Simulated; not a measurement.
# Ge2Ag2Rb, a composed functional: a self-consistent calculation at fixed positions

Program: an electronic-structure code (development build), plane waves with its own PAW datasets. The cell is a known structure type with other elements put in, at an estimated volume. It was generated, and needn't be a real material.

## Input

Lengths are in Å, energies in eV and positions fractional. Keys for the starting density, mixing and convergence are left out.

```yaml
crystal:
  lattice:
    - [0.0, 4.682713, 0.0]
    - [4.682713, 0.0, 0.0]
    - [2.341357, 2.341357, -5.708701]
  atoms:
    - { symbol: Ge, position: [0.386, 0.386, 0.228] }
    - { symbol: Ge, position: [0.614, 0.614, 0.772] }
    - { symbol: Ag, position: [0.75, 0.25, 0.5] }
    - { symbol: Ag, position: [0.25, 0.75, 0.5] }
    - { symbol: Rb, position: [0.0, 0.0, 0.0] }
kpoints:
  mp_grid: { grid: [4, 4, 3], shift: [0.5, 0.5, 0.0] }
magnetization:
  spin_polarized: false
scf:
  occupations: { method: cold, width: 0.0283 }
  lower_state_search: "off"
hamiltonian:
  pseudopotentials: { kind: paw }
  xc: { exchange: r2scan, correlation: pbesol }
basis:
  ecutwfc: 500
```

## Result

- Free energy: -27125.4000 eV per cell, -5425.0800 eV per atom (its zero depends on the PAW datasets)
- Energy extrapolated to zero smearing: -27125.4003 eV per cell
- Valence electrons: 75
- k-points at the start of the run: 16
- Spin: not polarised

Electrons near each atom are the smooth valence density's integral over a sphere (radii in Å: Ge 1.40, Ag 1.40, Rb 1.40). The spheres may overlap, only waves up to 11 Å⁻¹ are summed, and the values aren't ionic charges.

| Atom | Electrons |
|---|---|
| Ge 1 | 12.81 |
| Ge 2 | 12.81 |
| Ag 3 | 17.98 |
| Ag 4 | 17.98 |
| Rb 5 | 7.47 |

Long-wave Fourier components of the smooth valence density, as its integral over the cell times exp(-iG·r), in electrons:

| h k l | d, Å | Re | Im |
|---|---|---|---|
| 0 0 1 | 5.709 | -23.2 | 0.00 |
| 0 1 0 | 4.332 | -11.3 | 0.00 |
| 1 0 0 | 4.332 | -11.3 | 0.00 |
| 0 1 1 | 4.332 | -11.4 | 0.00 |
| 1 0 1 | 4.332 | -11.4 | 0.00 |
| 1 1 1 | 3.311 | -1.95 | 0.00 |
| 1 -1 0 | 3.311 | -2.02 | 0.00 |
| 0 1 2 | 2.953 | 14.5 | 0.00 |
| 0 1 -1 | 2.953 | 14.5 | 0.00 |
| 1 0 2 | 2.953 | 14.5 | 0.00 |
| 1 0 -1 | 2.953 | 14.5 | 0.00 |
| 1 -1 1 | 2.864 | 30.9 | 0.00 |
| 1 1 0 | 2.864 | 30.9 | 0.00 |
| 1 1 2 | 2.864 | 30.9 | 0.00 |

This state isn't known to be the ground state.
